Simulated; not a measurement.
# V4Y2I2O8, PBE +U: a self-consistent calculation at fixed positions

Program: an electronic-structure code (development build), plane waves with its own PAW datasets. The cell is a known structure type with other elements put in, at an estimated volume. It was generated, and needn't be a real material.

## Input

Lengths are in Å, energies in eV and positions fractional. Keys for the starting density, mixing and convergence are left out.

```yaml
crystal:
  lattice:
    - [3.5910556, 0.0, 0.0]
    - [0.0, 7.18211119, 0.0]
    - [0.0, 0.0, 8.80051327]
  atoms:
    - { symbol: V, position: [0.5, 0.25, 0.7414], spin: 2.0 }
    - { symbol: V, position: [0.5, 0.75, 0.7414], spin: 2.0 }
    - { symbol: V, position: [0.5, 0.25, 0.2586], spin: 2.0 }
    - { symbol: V, position: [0.5, 0.75, 0.2586], spin: 2.0 }
    - { symbol: "Y", position: [0.0, 0.0, 0.0], spin: 0.0 }
    - { symbol: "Y", position: [0.0, 0.5, 0.0], spin: 0.0 }
    - { symbol: I, position: [0.0, 0.0, 0.5], spin: 0.0 }
    - { symbol: I, position: [0.0, 0.5, 0.5], spin: 0.0 }
    - { symbol: O, position: [0.5, 0.0, 0.858], spin: 0.0 }
    - { symbol: O, position: [0.5, 0.5, 0.858], spin: 0.0 }
    - { symbol: O, position: [0.0, 0.25, 0.858], spin: 0.0 }
    - { symbol: O, position: [0.0, 0.75, 0.858], spin: 0.0 }
    - { symbol: O, position: [0.5, 0.0, 0.142], spin: 0.0 }
    - { symbol: O, position: [0.5, 0.5, 0.142], spin: 0.0 }
    - { symbol: O, position: [0.0, 0.25, 0.142], spin: 0.0 }
    - { symbol: O, position: [0.0, 0.75, 0.142], spin: 0.0 }
kpoints:
  mp_grid: { grid: [5, 3, 2], shift: [0.5, 0.5, 0.0] }
magnetization:
  spin_polarized: true
scf:
  occupations: { method: fermi_dirac }
hamiltonian:
  pseudopotentials: { kind: paw }
  xc: pbe
  hubbard:
    projectors: all-electron-ortho-atomic
    sites: [{ species: V, l: d, u_eff: 3.48 }]
basis:
  ecutwfc: 420
```

## Result

- Free energy: -38913.8888 eV per cell, -2432.1181 eV per atom (its zero depends on the PAW datasets)
- Energy extrapolated to zero smearing: -38913.8777 eV per cell
- Valence electrons: 156
- k-points at the start of the run: 12
- Spin: collinear
- Total spin moment of the cell: about 8.0 μB

Electrons near each atom are the smooth valence density's integral over a sphere (radii in Å: V 1.40, Y 1.40, I 1.40, O 0.95). The spheres may overlap, only waves up to 11 Å⁻¹ are summed, and the values aren't ionic charges. The spin moments are the program's own, from other spheres that don't overlap.

| Atom | Electrons | Spin moment, μB |
|---|---|---|
| V 1 | 12.06 | 1.63 |
| V 2 | 12.06 | 1.63 |
| V 3 | 12.06 | 1.63 |
| V 4 | 12.06 | 1.63 |
| Y 5 | 9.56 | 0.01 |
| Y 6 | 9.56 | 0.01 |
| I 7 | 15.16 | -0.01 |
| I 8 | 15.16 | -0.01 |
| O 9 | 5.77 | -0.04 |
| O 10 | 5.77 | -0.04 |
| O 11 | 5.77 | -0.04 |
| O 12 | 5.77 | -0.04 |
| O 13 | 5.77 | -0.04 |
| O 14 | 5.77 | -0.04 |
| O 15 | 5.77 | -0.04 |
| O 16 | 5.77 | -0.04 |

Long-wave Fourier components of the smooth valence density, as its integral over the cell times exp(-iG·r), in electrons:

| h k l | d, Å | Re | Im |
|---|---|---|---|
| 0 0 1 | 8.800 | 15.1 | 0.00 |
| 0 0 2 | 4.400 | -8.51 | 0.00 |
| 1 0 0 | 3.591 | -0.31 | 0.00 |
| 0 2 0 | 3.591 | -0.30 | 0.00 |
| 1 0 1 | 3.325 | -8.12 | 0.00 |
| 1 0 -1 | 3.325 | -8.12 | 0.00 |
| 0 2 1 | 3.325 | -8.12 | 0.00 |
| 0 2 -1 | 3.325 | -8.12 | 0.00 |
| 0 0 3 | 2.933 | -37.0 | 0.00 |
| 1 0 2 | 2.782 | 59.7 | 0.00 |
| 1 0 -2 | 2.782 | 59.7 | 0.00 |
| 0 2 2 | 2.782 | 59.7 | 0.00 |
| 0 2 -2 | 2.782 | 59.7 | 0.00 |
| 1 2 0 | 2.539 | 22.8 | 0.00 |

This state isn't known to be the ground state.
